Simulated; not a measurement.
# FeLuF3, a composed functional: a self-consistent calculation at fixed positions

Program: an electronic-structure code (development build), plane waves with its own PAW datasets. The cell is a known structure type with other elements put in, then strained and with its atoms displaced. It was generated, and needn't be a real material.

## Input

Lengths are in Å, energies in eV and positions fractional. Keys for the starting density, mixing and convergence are left out.

```yaml
crystal:
  lattice:
    - [3.895691, -0.000552, -0.000714]
    - [-0.000552, 3.897251, 9.7e-05]
    - [-0.000714, 9.7e-05, 3.896994]
  atoms:
    - { symbol: Fe, position: [0.000459, 0.011332, 0.948208], spin: 4.0 }
    - { symbol: Lu, position: [0.493071, 0.559523, 0.542411], spin: 0.0 }
    - { symbol: F, position: [0.454157, 0.982477, 0.069838], spin: 0.0 }
    - { symbol: F, position: [0.040093, 0.525338, 0.029505], spin: 0.0 }
    - { symbol: F, position: [0.036081, 0.052962, 0.472174], spin: 0.0 }
kpoints:
  mp_grid: { grid: [3, 3, 3], shift: [0, 0, 0] }
magnetization:
  spin_polarized: true
scf:
  occupations: { method: fermi_dirac }
hamiltonian:
  pseudopotentials: { kind: paw }
  xc:
    exchange: pbe
    correlation: pbe
    exx: { coeff: 0.154, omega: 0.215 }
basis:
  ecutwfc: 420
```

## Result

The hybrid ran on the mesh above. Its free energy and density were then corrected to a 5×5×5 mesh, by adding the change that a PBE run showed between the two meshes.

- Free energy: -21635.7183 eV per cell, -4327.1437 eV per atom (its zero depends on the PAW datasets)
- Valence electrons: 62
- k-points at the start of the run: 14
- Spin: collinear
- Total spin moment of the cell: about 2.5 μB

Electrons near each atom are the smooth valence density's integral over a sphere (radii in Å: Fe 1.40, Lu 1.40, F 0.96). The spheres may overlap, only waves up to 11 Å⁻¹ are summed, and the values aren't ionic charges. The spin moments are the program's own, from other spheres that don't overlap.

| Atom | Electrons | Spin moment, μB |
|---|---|---|
| Fe 1 | 16.54 | 2.79 |
| Lu 2 | 22.69 | -0.20 |
| F 3 | 6.82 | 0.03 |
| F 4 | 6.79 | 0.04 |
| F 5 | 6.81 | 0.02 |

Long-wave Fourier components of the smooth valence density, as its integral over the cell times exp(-iG·r), in electrons:

| h k l | d, Å | Re | Im |
|---|---|---|---|
| 0 1 0 | 3.897 | 0.62 | 5.87 |
| 0 0 1 | 3.897 | -1.09 | 4.64 |
| 1 0 0 | 3.896 | -0.54 | -5.42 |
| 0 1 1 | 2.756 | 18.4 | -6.06 |
| 1 0 -1 | 2.756 | 22.5 | -0.32 |
| 0 1 -1 | 2.756 | 21.1 | -0.90 |
| 1 -1 0 | 2.756 | 20.6 | 7.47 |
| 1 1 0 | 2.755 | 21.1 | -8.72 |
| 1 0 1 | 2.755 | 20.6 | -1.26 |
| 1 -1 -1 | 2.250 | -14.4 | -14.0 |
| 1 1 -1 | 2.250 | -15.9 | -2.12 |
| 1 -1 1 | 2.250 | -18.0 | 2.71 |
| 1 1 1 | 2.249 | -14.9 | 14.6 |
| 0 2 0 | 1.949 | 27.6 | -12.2 |

This state isn't known to be the ground state.
